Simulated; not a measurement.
# Pb2CoTeO6, PBE: a self-consistent calculation at fixed positions

Program: an electronic-structure code (development build), plane waves with its own PAW datasets. The cell matches entry 2002812 of the Crystallography Open Database, at 1.015 times its volume per atom.

## Input

Lengths are in Å, energies in eV and positions fractional. Keys for the starting density, mixing and convergence are left out.

```yaml
crystal:
  lattice:
    - [-2.844367, 2.844367, 4.021334]
    - [2.844367, -2.844367, 4.021334]
    - [2.844367, 2.844367, -4.021334]
  atoms:
    - { symbol: Pb, position: [0.25, 0.75, 0.5] }
    - { symbol: Pb, position: [0.75, 0.25, 0.5] }
    - { symbol: Co, position: [0.0, 0.0, 0.0] }
    - { symbol: Te, position: [0.5, 0.5, 0.0] }
    - { symbol: O, position: [0.26145, 0.26145, 0.5229] }
    - { symbol: O, position: [0.26145, 0.73855, 0.0] }
    - { symbol: O, position: [0.73855, 0.73855, 0.4771] }
    - { symbol: O, position: [0.73855, 0.26145, 0.0] }
    - { symbol: O, position: [0.2596, 0.2596, 0.0] }
    - { symbol: O, position: [0.7404, 0.7404, 0.0] }
kpoints:
  mp_grid: { grid: [4, 4, 5], shift: [0.5, 0.5, 0.0] }
magnetization:
  spin_polarized: false
scf:
  occupations: { method: fermi_dirac }
  lower_state_search: "off"
hamiltonian:
  pseudopotentials: { kind: paw }
  xc: pbe
basis:
  ecutwfc: 420
```

## Result

- Free energy: -39317.1755 eV per cell, -3931.7175 eV per atom (its zero depends on the PAW datasets)
- Energy extrapolated to zero smearing: -39317.1056 eV per cell
- Valence electrons: 97
- k-points at the start of the run: 26
- Spin: not polarised

Electrons near each atom are the smooth valence density's integral over a sphere (radii in Å: Pb 1.40, Co 1.39, Te 1.40, O 0.95). The spheres may overlap, only waves up to 11 Å⁻¹ are summed, and the values aren't ionic charges.

| Atom | Electrons |
|---|---|
| Pb 1 | 11.72 |
| Pb 2 | 11.72 |
| Co 3 | 16.48 |
| Te 4 | 15.37 |
| O 5 | 5.71 |
| O 6 | 5.71 |
| O 7 | 5.71 |
| O 8 | 5.71 |
| O 9 | 5.71 |
| O 10 | 5.71 |

Long-wave Fourier components of the smooth valence density, as its integral over the cell times exp(-iG·r), in electrons:

| h k l | d, Å | Re | Im |
|---|---|---|---|
| 0 1 0 | 4.644 | 0.34 | 0.00 |
| 0 1 -1 | 4.644 | 0.34 | 0.00 |
| 1 0 0 | 4.644 | 0.34 | 0.00 |
| 1 0 -1 | 4.644 | 0.34 | 0.00 |
| 0 0 1 | 4.022 | 16.8 | 0.00 |
| 1 -1 0 | 4.022 | 16.8 | 0.00 |
| 1 1 -1 | 4.021 | 16.7 | 0.00 |
| 1 -1 1 | 2.844 | 26.4 | 0.00 |
| 1 -1 -1 | 2.844 | 26.4 | 0.00 |
| 0 2 -1 | 2.844 | 26.4 | 0.00 |
| 1 1 0 | 2.844 | 26.4 | 0.00 |
| 1 1 -2 | 2.844 | 26.4 | 0.00 |
| 2 0 -1 | 2.844 | 26.4 | 0.00 |
| 0 1 1 | 2.426 | 4.18 | 0.00 |

This state isn't known to be the ground state.
